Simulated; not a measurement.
# Sr4N8, a composed functional: a self-consistent calculation at fixed positions

Program: an electronic-structure code (development build), plane waves with its own PAW datasets. The cell is a slab in vacuum. It was generated, and needn't be a real material.

## Input

Lengths are in Å, energies in eV and positions fractional. Keys for the starting density, mixing and convergence are left out.

```yaml
crystal:
  lattice:
    - [3.829428, 0.0, 0.0]
    - [1.916875, -3.715881, 0.0]
    - [0.0, 0.0, 29.17249275]
  atoms:
    - { symbol: Sr, position: [0.8838, 0.759997, 0.33562806] }
    - { symbol: Sr, position: [0.590791, 0.302132, 0.44426321] }
    - { symbol: Sr, position: [0.309353, 0.841271, 0.55292502] }
    - { symbol: Sr, position: [0.985262, 0.415291, 0.66593987] }
    - { symbol: "N", position: [0.133018, 0.194932, 0.38143701] }
    - { symbol: "N", position: [0.857449, 0.735706, 0.48737453] }
    - { symbol: "N", position: [0.600511, 0.249718, 0.59769341] }
    - { symbol: "N", position: [0.273551, 0.813105, 0.70862963] }
    - { symbol: "N", position: [0.572887, 0.367028, 0.29137037] }
    - { symbol: "N", position: [0.30103, 0.918894, 0.40031211] }
    - { symbol: "N", position: [0.002348, 0.434365, 0.50776507] }
    - { symbol: "N", position: [0.730873, 0.966865, 0.62156305] }
kpoints:
  mp_grid: { grid: [5, 5, 1], shift: [0.0, 0.0, 0.0] }
magnetization:
  spin_polarized: false
scf:
  occupations: { method: fermi_dirac, width: 0.0322 }
  lower_state_search: "off"
hamiltonian:
  pseudopotentials: { kind: paw }
  xc: { exchange: r2scan, correlation: pbe }
efield:
  axis: 3
  dipole_correction: true
basis:
  ecutwfc: 500
```

## Result

- Free energy: -17295.3879 eV per cell, -1441.2823 eV per atom (its zero depends on the PAW datasets)
- Energy extrapolated to zero smearing: -17295.3681 eV per cell
- Valence electrons: 80
- k-points at the start of the run: 13
- Spin: not polarised

Electrons near each atom are the smooth valence density's integral over a sphere (radii in Å: Sr 1.40, N 1.02). The spheres may overlap, only waves up to 11 Å⁻¹ are summed, and the values aren't ionic charges.

| Atom | Electrons |
|---|---|
| Sr 1 | 8.09 |
| Sr 2 | 8.14 |
| Sr 3 | 8.09 |
| Sr 4 | 8.10 |
| N 5 | 5.55 |
| N 6 | 5.30 |
| N 7 | 5.29 |
| N 8 | 4.35 |
| N 9 | 4.35 |
| N 10 | 5.56 |
| N 11 | 5.30 |
| N 12 | 5.26 |

Long-wave Fourier components of the smooth valence density, as its integral over the cell times exp(-iG·r), in electrons:

| h k l | d, Å | Re | Im |
|---|---|---|---|
| 0 0 1 | 29.172 | -56.4 | -0.25 |
| 0 0 2 | 14.586 | 10.4 | 0.66 |
| 0 0 3 | 9.724 | 14.9 | -1.05 |
| 0 0 4 | 7.293 | -8.12 | 1.03 |
| 0 0 5 | 5.835 | -6.32 | -0.49 |
| 0 0 6 | 4.862 | 6.81 | -0.17 |
| 0 0 7 | 4.168 | 1.49 | 0.43 |
| 0 1 0 | 3.716 | 0.00 | 0.42 |
| 0 1 1 | 3.686 | -2.61 | 0.98 |
| 0 1 -1 | 3.686 | 0.57 | -0.39 |
| 0 0 8 | 3.647 | -3.50 | -0.17 |
| 0 1 2 | 3.601 | 2.04 | -0.52 |
| 0 1 -2 | 3.601 | 1.31 | -1.38 |
| 0 1 3 | 3.471 | 1.27 | -1.51 |

This state isn't known to be the ground state.
